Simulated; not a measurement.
# O2S2Nd2Cu2, PBE +U: a self-consistent calculation at fixed positions

Program: an electronic-structure code (development build), plane waves with its own PAW datasets. The cell is a known structure type with other elements put in, at an estimated volume. It was generated, and needn't be a real material.

## Input

Lengths are in Å, energies in eV and positions fractional. Keys for the starting density, mixing and convergence are left out.

```yaml
crystal:
  lattice:
    - [3.97849765, 0.0, 0.0]
    - [0.0, 3.97849765, 0.0]
    - [0.0, 0.0, 8.51815719]
  atoms:
    - { symbol: O, position: [0.75, 0.25, 0.0] }
    - { symbol: O, position: [0.25, 0.75, 0.0] }
    - { symbol: S, position: [0.25, 0.25, 0.6678] }
    - { symbol: S, position: [0.75, 0.75, 0.3322] }
    - { symbol: Nd, position: [0.25, 0.25, 0.14671], spin: 2.1 }
    - { symbol: Nd, position: [0.75, 0.75, 0.85329], spin: -2.1 }
    - { symbol: Cu, position: [0.75, 0.25, 0.5], spin: 0.7 }
    - { symbol: Cu, position: [0.25, 0.75, 0.5], spin: -0.7 }
  symmetry: { detect: false, time_reversal: true }
kpoints:
  mp_grid: { grid: [5, 5, 2], shift: [0.5, 0.5, 0.0] }
magnetization:
  spin_polarized: true
scf:
  occupations: { method: cold, width: 0.2745 }
hamiltonian:
  pseudopotentials: { kind: paw }
  xc: pbe
  hubbard:
    projectors: all-electron-ortho-atomic
    sites:
      - { species: Cu, l: d, u_eff: 5.25 }
      - { species: Nd, l: f, u_eff: 6.28 }
      - { species: S, l: p, u_eff: 0.0 }
    v: [{ species: [Cu, S], l: [d, p], v: 0.63, r_cut: 2.939 }]
basis:
  ecutwfc: 420
```

## Result

- Free energy: -30859.7914 eV per cell, -3857.4739 eV per atom (its zero depends on the PAW datasets)
- Energy extrapolated to zero smearing: -30859.7914 eV per cell
- Valence electrons: 90
- k-points at the start of the run: 26
- Spin: collinear
- Total spin moment of the cell: about 0.0 μB

Electrons near each atom are the smooth valence density's integral over a sphere (radii in Å: O 0.95, S 1.32, Nd 1.40, Cu 1.40). The spheres may overlap, only waves up to 11 Å⁻¹ are summed, and the values aren't ionic charges. The spin moments are the program's own, from other spheres that don't overlap.

| Atom | Electrons | Spin moment, μB |
|---|---|---|
| O 1 | 5.72 | 0.00 |
| O 2 | 5.72 | 0.00 |
| S 3 | 5.41 | 0.01 |
| S 4 | 5.41 | -0.01 |
| Nd 5 | 11.50 | 2.89 |
| Nd 6 | 11.50 | -2.89 |
| Cu 7 | 18.55 | 0.00 |
| Cu 8 | 18.55 | 0.00 |

Long-wave Fourier components of the smooth valence density, as its integral over the cell times exp(-iG·r), in electrons:

| h k l | d, Å | Re | Im |
|---|---|---|---|
| 0 0 1 | 8.518 | -15.2 | 0.00 |
| 0 0 2 | 4.259 | 34.6 | 0.00 |
| 0 1 1 | 3.605 | -6.62 | 0.00 |
| 0 1 -1 | 3.605 | 6.62 | 0.00 |
| 1 0 1 | 3.605 | -6.62 | 0.00 |
| 1 0 -1 | 3.605 | 6.62 | 0.00 |
| 0 1 2 | 2.907 | -16.3 | 0.00 |
| 0 1 -2 | 2.907 | 16.3 | 0.00 |
| 1 0 2 | 2.907 | -16.3 | 0.00 |
| 1 0 -2 | 2.907 | 16.3 | 0.00 |
| 0 0 3 | 2.839 | -26.3 | 0.00 |
| 1 1 0 | 2.813 | 20.5 | 0.00 |
| 1 -1 0 | 2.813 | -20.5 | 0.01 |
| 1 1 1 | 2.671 | -23.9 | 0.00 |

This state isn't known to be the ground state. An open f shell has many self-consistent states, and a run often ends in a higher one.
